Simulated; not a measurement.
# Pt10As2Nb2, PBE: a self-consistent calculation at fixed positions

Program: an electronic-structure code (development build), plane waves with its own PAW datasets. The cell is a slab in vacuum. It was generated, and needn't be a real material.

## Input

Lengths are in Å, energies in eV and positions fractional. Keys for the starting density, mixing and convergence are left out.

```yaml
crystal:
  lattice:
    - [3.871787, 0.0, 0.0]
    - [0.034655, 3.879843, 0.0]
    - [0.0, 0.0, 21.782404]
  atoms:
    - { symbol: Pt, position: [0.004926, 0.484749, 0.044625] }
    - { symbol: Pt, position: [0.010761, 0.500322, 0.361656] }
    - { symbol: Pt, position: [0.503821, 0.969654, 0.040055] }
    - { symbol: Pt, position: [0.510759, 0.000823, 0.364501] }
    - { symbol: Pt, position: [0.01815, 0.508416, 0.188439] }
    - { symbol: Pt, position: [0.018487, 0.508729, 0.508107] }
    - { symbol: Pt, position: [0.50305, 0.999075, 0.185974] }
    - { symbol: Pt, position: [0.491078, 0.981926, 0.506259] }
    - { symbol: Pt, position: [0.99897, 0.990557, 0.275236] }
    - { symbol: Pt, position: [0.005322, 0.988443, 0.59229] }
    - { symbol: As, position: [0.012482, 0.980156, 0.113957] }
    - { symbol: As, position: [0.013937, 0.006191, 0.43532] }
    - { symbol: Nb, position: [0.495305, 0.46981, 0.274072] }
    - { symbol: Nb, position: [0.517534, 0.491101, 0.593249] }
kpoints:
  mp_grid: { grid: [5, 5, 1], shift: [0.0, 0.0, 0.0] }
magnetization:
  spin_polarized: false
scf:
  occupations: { method: fermi_dirac }
  lower_state_search: "off"
hamiltonian:
  pseudopotentials: { kind: paw }
  xc: pbe
basis:
  ecutwfc: 420
```

## Result

- Free energy: -144047.4787 eV per cell, -10289.1056 eV per atom (its zero depends on the PAW datasets)
- Energy extrapolated to zero smearing: -144047.3096 eV per cell
- Valence electrons: 236
- k-points at the start of the run: 13
- Spin: not polarised

Electrons near each atom are the smooth valence density's integral over a sphere (radii in Å: Pt 1.40, As 1.40, Nb 1.40). The spheres may overlap, only waves up to 11 Å⁻¹ are summed, and the values aren't ionic charges.

| Atom | Electrons |
|---|---|
| Pt 1 | 17.03 |
| Pt 2 | 17.33 |
| Pt 3 | 16.98 |
| Pt 4 | 17.32 |
| Pt 5 | 17.34 |
| Pt 6 | 17.38 |
| Pt 7 | 17.32 |
| Pt 8 | 17.38 |
| Pt 9 | 17.40 |
| Pt 10 | 17.20 |
| As 11 | 14.78 |
| As 12 | 14.86 |
| Nb 13 | 11.62 |
| Nb 14 | 11.32 |

Long-wave Fourier components of the smooth valence density, as its integral over the cell times exp(-iG·r), in electrons:

| h k l | d, Å | Re | Im |
|---|---|---|---|
| 0 0 1 | 21.782 | -43.5 | -96.6 |
| 0 0 2 | 10.891 | 30.1 | -32.8 |
| 0 0 3 | 7.261 | -7.04 | 3.65 |
| 0 0 4 | 5.446 | 5.46 | -34.9 |
| 0 0 5 | 4.356 | 16.9 | -1.20 |
| 0 1 0 | 3.880 | 32.0 | 4.78 |
| 1 0 0 | 3.872 | 32.0 | -5.19 |
| 0 1 1 | 3.820 | -6.22 | -12.9 |
| 0 1 -1 | 3.820 | -7.22 | 13.9 |
| 1 0 1 | 3.812 | -9.26 | -12.6 |
| 1 0 -1 | 3.812 | -4.26 | 15.6 |
| 0 1 2 | 3.655 | 11.1 | -1.25 |
| 0 1 -2 | 3.655 | 3.87 | 8.28 |
| 1 0 2 | 3.648 | 4.80 | -8.13 |

This state isn't known to be the ground state.
